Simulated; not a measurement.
# Mn2Ge2F6, PBE0: a self-consistent calculation at fixed positions

Program: an electronic-structure code (development build), plane waves with its own PAW datasets. The cell is a known structure type with other elements put in, at an estimated volume. It was generated, and needn't be a real material.

## Input

Lengths are in Å, energies in eV and positions fractional. Keys for the starting density, mixing and convergence are left out.

```yaml
crystal:
  lattice:
    - [5.360799, 0.0, 0.0]
    - [-2.680399, 4.642594, 0.0]
    - [-2.680399, 1.547531, 5.104101]
  atoms:
    - { symbol: Mn, position: [0.36388, 0.63612, 0.09164] }
    - { symbol: Mn, position: [0.63612, 0.36388, 0.90836] }
    - { symbol: Ge, position: [0.15687, 0.84313, 0.47061] }
    - { symbol: Ge, position: [0.84313, 0.15687, 0.52939] }
    - { symbol: F, position: [0.5599, 0.796, 0.7221] }
    - { symbol: F, position: [0.204, 0.0418, 0.7221] }
    - { symbol: F, position: [0.9582, 0.4401, 0.7221] }
    - { symbol: F, position: [0.4401, 0.204, 0.2779] }
    - { symbol: F, position: [0.796, 0.9582, 0.2779] }
    - { symbol: F, position: [0.0418, 0.5599, 0.2779] }
kpoints:
  mp_grid: { grid: [3, 3, 2], shift: [0, 0, 0] }
magnetization:
  spin_polarized: false
scf:
  occupations: { method: fermi_dirac }
hamiltonian:
  pseudopotentials: { kind: paw }
  xc: pbe0
basis:
  ecutwfc: 420
```

## Result

The hybrid ran on the mesh above. Its free energy and density were then corrected to a 4×4×4 mesh, by adding the change that a PBE run showed between the two meshes.

- Free energy: -21226.2858 eV per cell, -2122.6286 eV per atom (its zero depends on the PAW datasets)
- Valence electrons: 100
- k-points at the start of the run: 10
- Spin: not polarised

Electrons near each atom are the smooth valence density's integral over a sphere (radii in Å: Mn 1.40, Ge 1.40, F 0.96). The spheres may overlap, only waves up to 11 Å⁻¹ are summed, and the values aren't ionic charges.

| Atom | Electrons |
|---|---|
| Mn 1 | 14.04 |
| Mn 2 | 14.04 |
| Ge 3 | 13.28 |
| Ge 4 | 13.28 |
| F 5 | 6.79 |
| F 6 | 6.79 |
| F 7 | 6.79 |
| F 8 | 6.79 |
| F 9 | 6.79 |
| F 10 | 6.79 |

Long-wave Fourier components of the smooth valence density, as its integral over the cell times exp(-iG·r), in electrons:

| h k l | d, Å | Re | Im |
|---|---|---|---|
| 0 0 1 | 5.104 | -8.30 | 0.00 |
| 1 0 0 | 4.443 | 0.19 | 0.00 |
| 1 -1 -1 | 4.443 | 0.19 | 0.00 |
| 0 1 0 | 4.443 | 0.19 | 0.00 |
| 1 0 -1 | 3.970 | -16.5 | 0.00 |
| 1 -1 0 | 3.970 | -16.5 | 0.00 |
| 0 1 1 | 3.970 | -16.5 | 0.00 |
| 0 1 -1 | 2.954 | -30.3 | 0.00 |
| 1 0 1 | 2.954 | -30.3 | 0.00 |
| 1 -1 -2 | 2.954 | -30.3 | 0.00 |
| 1 1 0 | 2.680 | 23.4 | 0.00 |
| 2 -1 -1 | 2.680 | 23.4 | 0.00 |
| 1 -2 -1 | 2.680 | 23.4 | 0.00 |
| 1 0 -2 | 2.556 | 9.91 | 0.00 |

This state isn't known to be the ground state.
